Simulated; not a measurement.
# SiLiGa, PBE: a self-consistent calculation at fixed positions

Program: an electronic-structure code (development build), plane waves with its own PAW datasets. The cell is strained, with displaced atoms. It was generated, and needn't be a real material.

## Input

Lengths are in Å, energies in eV and positions fractional. Keys for the starting density, mixing and convergence are left out.

```yaml
crystal:
  lattice:
    - [0.025463, 3.17182, 3.135829]
    - [3.076056, 0.01063, 3.150662]
    - [3.084923, 3.195519, 0.001763]
  atoms:
    - { symbol: Si, position: [0.509323, 0.490367, 0.502115] }
    - { symbol: Li, position: [0.013035, 0.962496, 0.00773] }
    - { symbol: Ga, position: [0.259306, 0.247778, 0.226596] }
kpoints:
  mp_grid: { grid: [5, 5, 5], shift: [0.0, 0.5, 0.0] }
magnetization:
  spin_polarized: false
scf:
  occupations: { method: fermi_dirac }
  lower_state_search: "off"
hamiltonian:
  pseudopotentials: { kind: paw }
  xc: pbe
basis:
  ecutwfc: 420
```

## Result

- Free energy: -4623.7034 eV per cell, -1541.2345 eV per atom (its zero depends on the PAW datasets)
- Energy extrapolated to zero smearing: -4623.6992 eV per cell
- Valence electrons: 20
- k-points at the start of the run: 63
- Spin: not polarised

Electrons near each atom are the smooth valence density's integral over a sphere (radii in Å: Si 1.40, Li 1.40, Ga 1.40). The spheres may overlap, only waves up to 11 Å⁻¹ are summed, and the values aren't ionic charges.

| Atom | Electrons |
|---|---|
| Si 1 | 3.01 |
| Li 2 | 2.59 |
| Ga 3 | 12.00 |

Long-wave Fourier components of the smooth valence density, as the integral over the cell of the density times exp(-iG·r), in electrons:

| h k l | d, Å | Re | Im |
|---|---|---|---|
| 1 1 1 | 3.627 | -0.68 | 10.1 |
| 0 0 1 | 3.624 | 1.79 | -9.96 |
| 0 1 0 | 3.611 | 0.43 | -9.56 |
| 1 0 0 | 3.588 | -0.22 | -9.97 |
| 1 0 1 | 3.178 | -6.25 | -1.17 |
| 1 1 0 | 3.142 | -6.28 | 0.71 |
| 0 1 1 | 3.068 | -6.18 | -1.07 |
| 0 1 -1 | 2.239 | 9.14 | -0.54 |
| 2 1 1 | 2.230 | 9.24 | 0.36 |
| 1 1 2 | 2.219 | 8.97 | 1.93 |
| 1 2 1 | 2.201 | 9.01 | 1.39 |
| 1 -1 0 | 2.195 | 9.01 | -1.04 |
| 1 0 -1 | 2.189 | 8.91 | -1.57 |
| 1 0 2 | 1.915 | -0.05 | 6.17 |

This state isn't known to be the ground state.
